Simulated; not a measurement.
# La2Fe2As2O2, PBEsol: a self-consistent calculation at fixed positions

Program: an electronic-structure code (development build), plane waves with its own PAW datasets. The cell is strained, with displaced atoms. It was generated, and needn't be a real material.

## Input

Lengths are in Å, energies in eV and positions fractional. Keys for the starting density, mixing and convergence are left out.

```yaml
crystal:
  lattice:
    - [4.065982, -0.041096, -0.001031]
    - [-0.041096, 4.017666, -0.04672]
    - [-0.002234, -0.101199, 8.961644]
  atoms:
    - { symbol: La, position: [0.235684, 0.251243, 0.140791] }
    - { symbol: La, position: [0.728368, 0.724668, 0.858327] }
    - { symbol: Fe, position: [0.761246, 0.263321, 0.509059] }
    - { symbol: Fe, position: [0.254466, 0.752683, 0.501987] }
    - { symbol: As, position: [0.248733, 0.239537, 0.646957] }
    - { symbol: As, position: [0.751711, 0.735878, 0.342929] }
    - { symbol: O, position: [0.718682, 0.248807, 0.001552] }
    - { symbol: O, position: [0.233377, 0.751542, 0.005005] }
kpoints:
  mp_grid: { grid: [5, 5, 2], shift: [0.5, 0.5, 0.0] }
magnetization:
  spin_polarized: false
scf:
  occupations: { method: methfessel_paxton, width: 0.0498 }
  lower_state_search: "off"
hamiltonian:
  pseudopotentials: { kind: paw }
  xc: pbesol
basis:
  ecutwfc: 420
```

## Result

- Free energy: -31976.8463 eV per cell, -3997.1058 eV per atom (its zero depends on the PAW datasets)
- Energy extrapolated to zero smearing: -31976.8460 eV per cell
- Valence electrons: 96
- k-points at the start of the run: 26
- Spin: not polarised

Electrons near each atom are the smooth valence density's integral over a sphere (radii in Å: La 1.40, Fe 1.40, As 1.40, O 0.95). The spheres may overlap, only waves up to 11 Å⁻¹ are summed, and the values aren't ionic charges.

| Atom | Electrons |
|---|---|
| La 1 | 8.29 |
| La 2 | 8.25 |
| Fe 3 | 15.72 |
| Fe 4 | 15.72 |
| As 5 | 14.33 |
| As 6 | 14.17 |
| O 7 | 5.68 |
| O 8 | 5.68 |

Long-wave Fourier components of the smooth valence density, as its integral over the cell times exp(-iG·r), in electrons:

| h k l | d, Å | Re | Im |
|---|---|---|---|
| 0 0 1 | 8.960 | -23.3 | 0.33 |
| 0 0 2 | 4.480 | 27.1 | -2.89 |
| 1 0 0 | 4.065 | 0.03 | -0.15 |
| 0 1 0 | 4.016 | -2.08 | -0.07 |
| 1 0 -1 | 3.703 | -10.7 | 1.49 |
| 1 0 1 | 3.701 | 8.17 | -0.44 |
| 0 1 -1 | 3.697 | -10.3 | -0.27 |
| 0 1 1 | 3.634 | 11.2 | 1.20 |
| 0 1 -2 | 3.025 | 27.4 | 0.83 |
| 1 0 -2 | 3.012 | 26.1 | -0.41 |
| 1 0 2 | 3.009 | -26.0 | -2.37 |
| 0 0 3 | 2.987 | -1.41 | 3.59 |
| 0 1 2 | 2.957 | -27.5 | -3.02 |
| 1 -1 0 | 2.887 | -4.01 | -2.64 |

This state isn't known to be the ground state.
